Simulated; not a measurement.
# Re2Mg2Ba, PBE0: a self-consistent calculation at fixed positions

Program: an electronic-structure code (development build), plane waves with its own PAW datasets. The cell is a known structure type with other elements put in, at an estimated volume. It was generated, and needn't be a real material.

## Input

Lengths are in Å, energies in eV and positions fractional. Keys for the starting density, mixing and convergence are left out.

```yaml
crystal:
  lattice:
    - [2.160507, 3.742105, 0.0]
    - [-2.160507, 3.742105, 0.0]
    - [0.0, 0.0, 7.308382]
  atoms:
    - { symbol: Re, position: [0.3333, 0.3334, 0.2641] }
    - { symbol: Re, position: [0.6667, 0.6666, 0.7359] }
    - { symbol: Mg, position: [0.3333, 0.3334, 0.6274] }
    - { symbol: Mg, position: [0.6667, 0.6666, 0.3726] }
    - { symbol: Ba, position: [0.0, 0.0, 0.0] }
kpoints:
  mp_grid: { grid: [3, 3, 2], shift: [0, 0, 0] }
magnetization:
  spin_polarized: false
scf:
  occupations: { method: fermi_dirac }
hamiltonian:
  pseudopotentials: { kind: paw }
  xc: pbe0
basis:
  ecutwfc: 420
```

## Result

The hybrid ran on the mesh above. Its free energy and density were then corrected to a 5×5×3 mesh, by adding the change that a PBE run showed between the two meshes.

- Free energy: -31523.8785 eV per cell, -6304.7757 eV per atom (its zero depends on the PAW datasets)
- Valence electrons: 60
- k-points at the start of the run: 8
- Spin: not polarised

Electrons near each atom are the smooth valence density's integral over a sphere (radii in Å: Re 1.40, Mg 1.40, Ba 1.40). The spheres may overlap, only waves up to 11 Å⁻¹ are summed, and the values aren't ionic charges.

| Atom | Electrons |
|---|---|
| Re 1 | 13.53 |
| Re 2 | 13.53 |
| Mg 3 | 9.36 |
| Mg 4 | 9.36 |
| Ba 5 | 7.51 |

Long-wave Fourier components of the smooth valence density, as its integral over the cell times exp(-iG·r), in electrons:

| h k l | d, Å | Re | Im |
|---|---|---|---|
| 0 0 1 | 7.308 | -7.21 | 0.00 |
| 0 1 0 | 3.742 | -13.0 | 0.00 |
| 1 0 0 | 3.742 | -13.0 | 0.00 |
| 1 1 0 | 3.742 | -13.0 | 0.00 |
| 0 0 2 | 3.654 | -15.3 | 0.00 |
| 0 1 1 | 3.331 | 3.63 | 0.00 |
| 0 1 -1 | 3.331 | 16.5 | 0.00 |
| 1 0 1 | 3.331 | 3.62 | 0.00 |
| 1 0 -1 | 3.331 | 16.5 | 0.00 |
| 1 1 1 | 3.331 | 16.5 | 0.00 |
| 1 1 -1 | 3.331 | 3.62 | 0.00 |
| 0 1 2 | 2.614 | 0.24 | 0.00 |
| 0 1 -2 | 2.614 | 19.0 | 0.00 |
| 1 0 2 | 2.614 | 0.23 | 0.00 |

This state isn't known to be the ground state.
